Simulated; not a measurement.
# YPd2Si2, a composed functional: a self-consistent calculation at fixed positions

Program: an electronic-structure code (development build), plane waves with its own PAW datasets. The cell is a known structure type with other elements put in, at an estimated volume. It was generated, and needn't be a real material.

## Input

Lengths are in Å, energies in eV and positions fractional. Keys for the starting density, mixing and convergence are left out.

```yaml
crystal:
  lattice:
    - [0.0, 4.061079, 0.0]
    - [4.061079, 0.0, 0.0]
    - [2.030539, 2.030539, -4.966047]
  atoms:
    - { symbol: "Y", position: [0.0, 0.0, 0.0] }
    - { symbol: Pd, position: [0.75, 0.25, 0.5] }
    - { symbol: Pd, position: [0.25, 0.75, 0.5] }
    - { symbol: Si, position: [0.375, 0.375, 0.25] }
    - { symbol: Si, position: [0.625, 0.625, 0.75] }
kpoints:
  mp_grid: { grid: [3, 3, 2], shift: [0, 0, 0] }
magnetization:
  spin_polarized: false
scf:
  occupations: { method: fermi_dirac, width: 0.0212 }
hamiltonian:
  pseudopotentials: { kind: paw }
  xc:
    exchange: hjs_pbesol
    correlation: pbesol
    exx: { coeff: 0.337, omega: 0.195 }
basis:
  ecutwfc: 420
```

## Result

The hybrid ran on the mesh above. Its free energy and density were then corrected to a 5×5×4 mesh, by adding the change that a PBEsol run showed between the two meshes.

- Free energy: -18948.3794 eV per cell, -3789.6759 eV per atom (its zero depends on the PAW datasets)
- Valence electrons: 55
- k-points at the start of the run: 8
- Spin: not polarised

Electrons near each atom are the smooth valence density's integral over a sphere (radii in Å: Y 1.40, Pd 1.40, Si 1.40). The spheres may overlap, only waves up to 11 Å⁻¹ are summed, and the values aren't ionic charges.

| Atom | Electrons |
|---|---|
| Y 1 | 8.81 |
| Pd 2 | 17.81 |
| Pd 3 | 17.81 |
| Si 4 | 3.83 |
| Si 5 | 3.83 |

Long-wave Fourier components of the smooth valence density, as its integral over the cell times exp(-iG·r), in electrons:

| h k l | d, Å | Re | Im |
|---|---|---|---|
| 0 0 1 | 4.966 | -22.4 | 0.00 |
| 0 1 0 | 3.759 | 4.00 | 0.00 |
| 0 1 1 | 3.759 | 4.00 | 0.00 |
| 1 0 0 | 3.759 | 4.00 | 0.00 |
| 1 0 1 | 3.759 | 4.00 | 0.00 |
| 1 1 1 | 2.872 | -15.8 | 0.00 |
| 1 -1 0 | 2.872 | -15.8 | 0.00 |
| 0 1 2 | 2.566 | 5.05 | 0.00 |
| 0 1 -1 | 2.566 | 5.06 | 0.00 |
| 1 0 2 | 2.566 | 5.05 | 0.00 |
| 1 0 -1 | 2.566 | 5.06 | 0.00 |
| 1 1 0 | 2.486 | 23.7 | 0.00 |
| 1 1 2 | 2.486 | 23.7 | 0.00 |
| 1 -1 1 | 2.486 | 23.6 | 0.00 |

This state isn't known to be the ground state.
